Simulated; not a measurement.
# SmBa2SbO6, r2SCAN: a self-consistent calculation at fixed positions

Program: an electronic-structure code (development build), plane waves with its own PAW datasets. The cell is strained, with displaced atoms. It was generated, and needn't be a real material.

## Input

Lengths are in Å, energies in eV and positions fractional. Keys for the starting density, mixing and convergence are left out.

```yaml
crystal:
  lattice:
    - [0.049045, 4.199633, 4.2529]
    - [4.290006, 0.037406, 4.26454]
    - [4.28624, 4.207507, 0.041172]
  atoms:
    - { symbol: Sm, position: [0.479464, 0.513, 0.519965] }
    - { symbol: Ba, position: [0.246968, 0.274405, 0.226863] }
    - { symbol: Ba, position: [0.76571, 0.721826, 0.731715] }
    - { symbol: Sb, position: [0.990624, 0.000788, 0.000792] }
    - { symbol: O, position: [0.765861, 0.217882, 0.226727] }
    - { symbol: O, position: [0.261892, 0.750527, 0.244712] }
    - { symbol: O, position: [0.205772, 0.799684, 0.759466] }
    - { symbol: O, position: [0.717523, 0.248029, 0.753804] }
    - { symbol: O, position: [0.248493, 0.25883, 0.740311] }
    - { symbol: O, position: [0.750483, 0.726945, 0.241582] }
kpoints:
  mp_grid: { grid: [4, 4, 4], shift: [0.0, 0.0, 0.0] }
magnetization:
  spin_polarized: false
scf:
  occupations: { method: fermi_dirac, width: 0.0343 }
hamiltonian:
  pseudopotentials: { kind: paw }
  xc: r2scan
basis:
  ecutwfc: 500
```

## Result

- Free energy: -30102.9215 eV per cell, -3010.2922 eV per atom (its zero depends on the PAW datasets)
- Energy extrapolated to zero smearing: -30102.9052 eV per cell
- Valence electrons: 87
- k-points at the start of the run: 36
- Spin: not polarised

Electrons near each atom are the smooth valence density's integral over a sphere (radii in Å: Sm 1.40, Ba 1.40, Sb 1.40, O 0.95). The spheres may overlap, only waves up to 11 Å⁻¹ are summed, and the values aren't ionic charges.

| Atom | Electrons |
|---|---|
| Sm 1 | 14.46 |
| Ba 2 | 7.35 |
| Ba 3 | 7.35 |
| Sb 4 | 13.68 |
| O 5 | 5.76 |
| O 6 | 5.72 |
| O 7 | 5.80 |
| O 8 | 5.77 |
| O 9 | 5.73 |
| O 10 | 5.73 |

Long-wave Fourier components of the smooth valence density, as its integral over the cell times exp(-iG·r), in electrons:

| h k l | d, Å | Re | Im |
|---|---|---|---|
| 1 1 1 | 4.932 | 0.16 | 1.56 |
| 0 1 0 | 4.873 | -0.81 | 0.70 |
| 0 0 1 | 4.868 | 1.12 | 1.52 |
| 1 0 0 | 4.856 | 0.85 | -0.83 |
| 0 1 1 | 4.263 | 22.4 | -2.72 |
| 1 1 0 | 4.238 | 21.7 | 2.02 |
| 1 0 1 | 4.185 | 21.7 | 0.94 |
| 1 2 1 | 3.024 | 15.8 | -1.09 |
| 1 1 2 | 3.002 | 15.0 | -0.14 |
| 2 1 1 | 2.988 | 15.3 | 1.11 |
| 1 0 -1 | 2.987 | 14.8 | 2.24 |
| 1 -1 0 | 2.971 | 15.5 | -0.07 |
| 0 1 -1 | 2.967 | 14.6 | -1.16 |
| 1 2 2 | 2.583 | -6.99 | 1.47 |

This state isn't known to be the ground state.
